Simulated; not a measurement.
# O7As2Mg2, r2SCAN: a self-consistent calculation at fixed positions

Program: an electronic-structure code (development build), plane waves with its own PAW datasets. The cell is a slab in vacuum. It was generated, and needn't be a real material.

## Input

Lengths are in Å, energies in eV and positions fractional. Keys for the starting density, mixing and convergence are left out.

```yaml
crystal:
  lattice:
    - [6.700555, 0.0, 0.0]
    - [1.580274, -5.261558, 0.0]
    - [0.0, 0.0, 20.15177437]
  atoms:
    - { symbol: O, position: [0.930191, 0.060434, 0.54778572] }
    - { symbol: O, position: [0.373211, 0.610404, 0.53858902] }
    - { symbol: O, position: [0.559864, 0.940396, 0.47894688] }
    - { symbol: O, position: [0.114803, 0.401215, 0.48597525] }
    - { symbol: As, position: [0.947801, 0.22348, 0.48393221] }
    - { symbol: As, position: [0.555974, 0.763559, 0.54548335] }
    - { symbol: O, position: [0.699171, 0.395333, 0.45065556] }
    - { symbol: O, position: [0.794094, 0.597259, 0.57820092] }
    - { symbol: O, position: [0.038112, 0.000295, 0.42179909] }
    - { symbol: Mg, position: [0.072786, 0.693797, 0.57237021] }
    - { symbol: Mg, position: [0.421177, 0.305365, 0.45489724] }
kpoints:
  mp_grid: { grid: [3, 4, 1], shift: [0.5, 0.5, 0.0] }
magnetization:
  spin_polarized: false
scf:
  occupations: { method: fermi_dirac, width: 0.0987 }
  lower_state_search: "off"
hamiltonian:
  pseudopotentials: { kind: paw }
  xc: r2scan
efield:
  axis: 3
  dipole_correction: true
basis:
  ecutwfc: 500
```

## Result

- Free energy: -17558.7854 eV per cell, -1596.2532 eV per atom (its zero depends on the PAW datasets)
- Energy extrapolated to zero smearing: -17558.6742 eV per cell
- Valence electrons: 92
- k-points at the start of the run: 6
- Spin: not polarised

Electrons near each atom are the smooth valence density's integral over a sphere (radii in Å: O 0.95, As 1.40, Mg 1.40). The spheres may overlap, only waves up to 11 Å⁻¹ are summed, and the values aren't ionic charges.

| Atom | Electrons |
|---|---|
| O 1 | 5.92 |
| O 2 | 5.79 |
| O 3 | 5.76 |
| O 4 | 5.82 |
| As 5 | 16.75 |
| As 6 | 15.91 |
| O 7 | 5.69 |
| O 8 | 5.71 |
| O 9 | 5.60 |
| Mg 10 | 9.07 |
| Mg 11 | 9.07 |

Long-wave Fourier components of the smooth valence density, as the integral over the cell of the density times exp(-iG·r), in electrons:

| h k l | d, Å | Re | Im |
|---|---|---|---|
| 0 0 1 | 20.152 | -86.9 | 4.17 |
| 0 0 2 | 10.076 | 72.8 | -7.17 |
| 0 0 3 | 6.717 | -52.7 | 8.17 |
| 1 0 0 | 6.417 | 5.97 | 7.38 |
| 1 0 1 | 6.115 | -6.76 | -6.59 |
| 1 0 -1 | 6.115 | -3.25 | -7.03 |
| 1 0 2 | 5.413 | 5.38 | 4.91 |
| 1 0 -2 | 5.413 | -0.41 | 5.62 |
| 0 1 0 | 5.262 | -4.28 | 0.20 |
| 0 1 1 | 5.091 | -8.97 | -2.66 |
| 0 1 -1 | 5.091 | 16.9 | 4.54 |
| 0 0 4 | 5.038 | 30.7 | -6.88 |
| 1 1 0 | 4.802 | 6.03 | -12.1 |
| 1 1 1 | 4.671 | -4.83 | 8.69 |

This state isn't known to be the ground state.
